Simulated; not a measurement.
# P2Cu2Hf2, r2SCAN: a self-consistent calculation at fixed positions

Program: an electronic-structure code (development build), plane waves with its own PAW datasets. The cell is strained, with displaced atoms. It was generated, and needn't be a real material.

## Input

Lengths are in Å, energies in eV and positions fractional. Keys for the starting density, mixing and convergence are left out.

```yaml
crystal:
  lattice:
    - [5.533752, 2.994257, -0.112474]
    - [-1.999552, 3.262669, -0.013546]
    - [1.686895, 3.056795, 6.09021]
  atoms:
    - { symbol: P, position: [0.052011, 0.38872, 0.243336] }
    - { symbol: P, position: [0.553974, 0.870592, 0.233709] }
    - { symbol: Cu, position: [0.333909, 0.684395, 0.634133] }
    - { symbol: Cu, position: [0.849943, 0.199371, 0.640197] }
    - { symbol: Hf, position: [0.990535, 0.993088, 0.997916] }
    - { symbol: Hf, position: [0.488219, 0.499476, 0.007598] }
kpoints:
  mp_grid: { grid: [3, 5, 3], shift: [0.0, 0.0, 0.0] }
magnetization:
  spin_polarized: false
scf:
  occupations: { method: tetrahedron }
  lower_state_search: "off"
hamiltonian:
  pseudopotentials: { kind: paw }
  xc: r2scan
basis:
  ecutwfc: 500
```

## Result

- Free energy: -46246.2501 eV per cell, -7707.7083 eV per atom (its zero depends on the PAW datasets)
- Valence electrons: 100
- k-points at the start of the run: 23
- Spin: not polarised

Electrons near each atom are the smooth valence density's integral over a sphere (radii in Å: P 1.39, Cu 1.40, Hf 1.40). The spheres may overlap, only waves up to 11 Å⁻¹ are summed, and the values aren't ionic charges.

| Atom | Electrons |
|---|---|
| P 1 | 4.60 |
| P 2 | 4.67 |
| Cu 3 | 18.18 |
| Cu 4 | 18.21 |
| Hf 5 | 23.76 |
| Hf 6 | 23.84 |

Long-wave Fourier components of the smooth valence density, as its integral over the cell times exp(-iG·r), in electrons:

| h k l | d, Å | Re | Im |
|---|---|---|---|
| 0 0 1 | 6.150 | 23.8 | 18.0 |
| 1 0 0 | 5.675 | 1.52 | -1.24 |
| 1 0 1 | 5.515 | -0.55 | 3.49 |
| 0 1 0 | 3.658 | -1.61 | 0.48 |
| 0 1 1 | 3.640 | 2.12 | 1.31 |
| 1 0 -1 | 3.490 | -0.97 | -1.66 |
| 1 0 2 | 3.379 | -1.87 | 0.26 |
| 1 -1 0 | 3.345 | 16.9 | 30.4 |
| 1 1 1 | 3.189 | 19.7 | 32.4 |
| 2 0 1 | 3.140 | 20.3 | -25.8 |
| 0 0 2 | 3.075 | 26.6 | -31.1 |
| 1 -1 -1 | 2.953 | 59.8 | -1.23 |
| 1 -1 1 | 2.925 | 30.1 | -25.2 |
| 1 1 0 | 2.860 | 58.2 | -3.94 |

This state isn't known to be the ground state.
